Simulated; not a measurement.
# Ni2Sb2, PBE: a self-consistent calculation at fixed positions

Program: an electronic-structure code (development build), plane waves with its own PAW datasets. The cell is a known structure type with other elements put in, at an estimated volume. It was generated, and needn't be a real material.

## Input

Lengths are in Å, energies in eV and positions fractional. Keys for the starting density, mixing and convergence are left out.

```yaml
crystal:
  lattice:
    - [3.12247033, 0.0, 0.0]
    - [0.0, 6.24494066, 0.0]
    - [0.0, 0.0, 3.12247033]
  atoms:
    - { symbol: Ni, position: [0.5, 0.25, 0.5], spin: 2, spin_axis: [0.0, 0.0, 1.0] }
    - { symbol: Ni, position: [0.5, 0.75, 0.5], spin: 2, spin_axis: [0.0, 0.0, 1.0] }
    - { symbol: Sb, position: [0.0, 0.0, 0.0] }
    - { symbol: Sb, position: [0.0, 0.5, 0.0] }
kpoints:
  mp_grid: { grid: [6, 3, 6], shift: [0.0, 0.5, 0.0] }
magnetization:
  noncollinear: true
  spin_orbit: false
scf:
  occupations: { method: fermi_dirac }
hamiltonian:
  pseudopotentials: { kind: paw }
  xc: pbe
basis:
  ecutwfc: 420
```

## Result

- Free energy: -24647.4829 eV per cell, -6161.8707 eV per atom (its zero depends on the PAW datasets)
- Energy extrapolated to zero smearing: -24647.4505 eV per cell
- Valence electrons: 66
- k-points at the start of the run: 20
- Spin: spinor wavefunctions, with every site's spin moment under 0.01 μB

Electrons near each atom are the smooth valence density's integral over a sphere (radii in Å: Ni 1.38, Sb 1.40). The spheres may overlap, only waves up to 11 Å⁻¹ are summed, and the values aren't ionic charges.

| Atom | Electrons |
|---|---|
| Ni 1 | 17.80 |
| Ni 2 | 17.80 |
| Sb 3 | 13.22 |
| Sb 4 | 13.22 |

Long-wave Fourier components of the smooth valence density, as its integral over the cell times exp(-iG·r), in electrons:

| h k l | d, Å | Re | Im |
|---|---|---|---|
| 0 0 1 | 3.123 | -9.52 | 0.00 |
| 0 2 0 | 3.123 | -9.52 | 0.00 |
| 1 0 0 | 3.123 | -9.52 | 0.00 |
| 0 2 1 | 2.208 | 35.8 | 0.00 |
| 0 2 -1 | 2.208 | 35.8 | 0.00 |
| 1 0 1 | 2.208 | 35.8 | 0.00 |
| 1 0 -1 | 2.208 | 35.8 | 0.00 |
| 1 2 0 | 2.208 | 35.8 | 0.00 |
| 1 -2 0 | 2.208 | 35.8 | 0.00 |
| 1 2 1 | 1.803 | -8.85 | 0.00 |
| 1 2 -1 | 1.803 | -8.85 | 0.00 |
| 1 -2 1 | 1.803 | -8.85 | 0.00 |
| 1 -2 -1 | 1.803 | -8.85 | 0.00 |
| 0 0 2 | 1.561 | 24.8 | 0.00 |

This state isn't known to be the ground state.
